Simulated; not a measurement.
# Ge3LaCo, PBE: a self-consistent calculation at fixed positions

Program: an electronic-structure code (development build), plane waves with its own PAW datasets. The cell matches entry 1527923 of the Crystallography Open Database, at 1.002 times its volume per atom.

## Input

Lengths are in Å, energies in eV and positions fractional. Keys for the starting density, mixing and convergence are left out.

```yaml
crystal:
  lattice:
    - [0.0, 4.352169, 0.0]
    - [4.352169, 0.0, 0.0]
    - [2.176084, 2.176084, -4.93675]
  atoms:
    - { symbol: Ge, position: [0.7702, 0.7702, 0.4596] }
    - { symbol: La, position: [0.3361, 0.3361, 0.3278] }
    - { symbol: Ge, position: [0.6008, 0.1008, 0.7984] }
    - { symbol: Ge, position: [0.1008, 0.6008, 0.7984] }
    - { symbol: Co, position: [0.0, 0.0, 0.0] }
kpoints:
  mp_grid: { grid: [5, 5, 4], shift: [0.0, 0.0, 0.5] }
magnetization:
  spin_polarized: false
scf:
  occupations: { method: gaussian, width: 0.2531 }
  lower_state_search: "off"
hamiltonian:
  pseudopotentials: { kind: paw }
  xc: pbe
basis:
  ecutwfc: 420
```

## Result

- Free energy: -24264.2616 eV per cell, -4852.8523 eV per atom (its zero depends on the PAW datasets)
- Energy extrapolated to zero smearing: -24264.2316 eV per cell
- Valence electrons: 70
- k-points at the start of the run: 30
- Spin: not polarised

Electrons near each atom are the smooth valence density's integral over a sphere (radii in Å: Ge 1.40, La 1.40, Co 1.39). The spheres may overlap, only waves up to 11 Å⁻¹ are summed, and the values aren't ionic charges.

| Atom | Electrons |
|---|---|
| Ge 1 | 13.10 |
| La 2 | 8.29 |
| Ge 3 | 13.01 |
| Ge 4 | 13.01 |
| Co 5 | 17.04 |

Long-wave Fourier components of the smooth valence density, as its integral over the cell times exp(-iG·r), in electrons:

| h k l | d, Å | Re | Im |
|---|---|---|---|
| 0 0 1 | 4.937 | 7.28 | 13.3 |
| 0 1 0 | 3.982 | 12.7 | 5.91 |
| 0 1 1 | 3.982 | 12.7 | -5.91 |
| 1 0 0 | 3.982 | 12.7 | 5.91 |
| 1 0 1 | 3.982 | 12.7 | -5.91 |
| 1 1 1 | 3.077 | 7.13 | 0.00 |
| 1 -1 0 | 3.077 | 7.13 | 0.00 |
| 0 1 2 | 2.625 | 11.4 | 8.44 |
| 0 1 -1 | 2.625 | 11.4 | -8.44 |
| 1 0 2 | 2.625 | 11.4 | 8.44 |
| 1 0 -1 | 2.625 | 11.4 | -8.44 |
| 1 1 0 | 2.612 | -3.67 | 21.8 |
| 1 1 2 | 2.612 | -3.67 | -21.8 |
| 1 -1 1 | 2.612 | -3.67 | -21.8 |

This state isn't known to be the ground state.
